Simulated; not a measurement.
# Ba2Zn2S2O, B3LYP: a self-consistent calculation at fixed positions

Program: an electronic-structure code (development build), plane waves with its own PAW datasets. The cell is a crystal's, with a point defect. It was generated, and needn't be a real material.

## Input

Lengths are in Å, energies in eV and positions fractional. Keys for the starting density, mixing and convergence are left out.

```yaml
crystal:
  lattice:
    - [3.772788, -0.018204, -0.029023]
    - [1.915925, -6.293297, -0.084036]
    - [0.044814, -0.066176, -6.032011]
  atoms:
    - { symbol: Ba, position: [0.370596, 0.21448, 0.701315] }
    - { symbol: Ba, position: [0.632804, 0.739863, 0.238415] }
    - { symbol: Zn, position: [0.062609, 0.820536, 0.725077] }
    - { symbol: Zn, position: [0.886945, 0.227249, 0.242535] }
    - { symbol: S, position: [0.693423, 0.626693, 0.773619] }
    - { symbol: S, position: [0.305807, 0.409991, 0.218406] }
    - { symbol: O, position: [0.987525, 0.03951, 0.51118] }
kpoints:
  mp_grid: { grid: [4, 2, 2], shift: [0, 0, 0] }
magnetization:
  spin_polarized: false
scf:
  occupations: { method: fermi_dirac }
hamiltonian:
  pseudopotentials: { kind: paw }
  xc: b3lyp
basis:
  ecutwfc: 420
```

## Result

The hybrid ran on the mesh above. Its free energy and density were then corrected to a 5×3×3 mesh, by adding the change that a BLYP run showed between the two meshes.

- Free energy: -20974.0078 eV per cell, -2996.2868 eV per atom (its zero depends on the PAW datasets)
- Valence electrons: 62
- k-points at the start of the run: 12
- Spin: not polarised

Electrons near each atom are the smooth valence density's integral over a sphere (radii in Å: Ba 1.40, Zn 1.40, S 1.32, O 0.95). The spheres may overlap, only waves up to 11 Å⁻¹ are summed, and the values aren't ionic charges.

| Atom | Electrons |
|---|---|
| Ba 1 | 7.49 |
| Ba 2 | 7.48 |
| Zn 3 | 11.84 |
| Zn 4 | 11.72 |
| S 5 | 5.55 |
| S 6 | 5.65 |
| O 7 | 5.77 |

Long-wave Fourier components of the smooth valence density, as its integral over the cell times exp(-iG·r), in electrons:

| h k l | d, Å | Re | Im |
|---|---|---|---|
| 0 1 0 | 6.283 | 5.22 | -1.29 |
| 0 0 1 | 6.030 | -6.61 | 0.04 |
| 0 1 1 | 4.399 | -19.7 | 6.89 |
| 0 1 -1 | 4.304 | 5.57 | -3.72 |
| 1 1 0 | 3.622 | 9.43 | -1.43 |
| 1 0 0 | 3.604 | 12.0 | 2.93 |
| 0 2 0 | 3.141 | -15.3 | -0.43 |
| 1 1 1 | 3.134 | -15.0 | -1.95 |
| 1 0 1 | 3.104 | 3.55 | 2.98 |
| 1 0 -1 | 3.083 | -13.8 | -0.40 |
| 1 1 -1 | 3.077 | 5.66 | -0.01 |
| 0 0 2 | 3.015 | -23.1 | -6.81 |
| 1 2 0 | 2.816 | 4.68 | -0.91 |
| 0 2 1 | 2.811 | -5.51 | 3.65 |

This state isn't known to be the ground state.
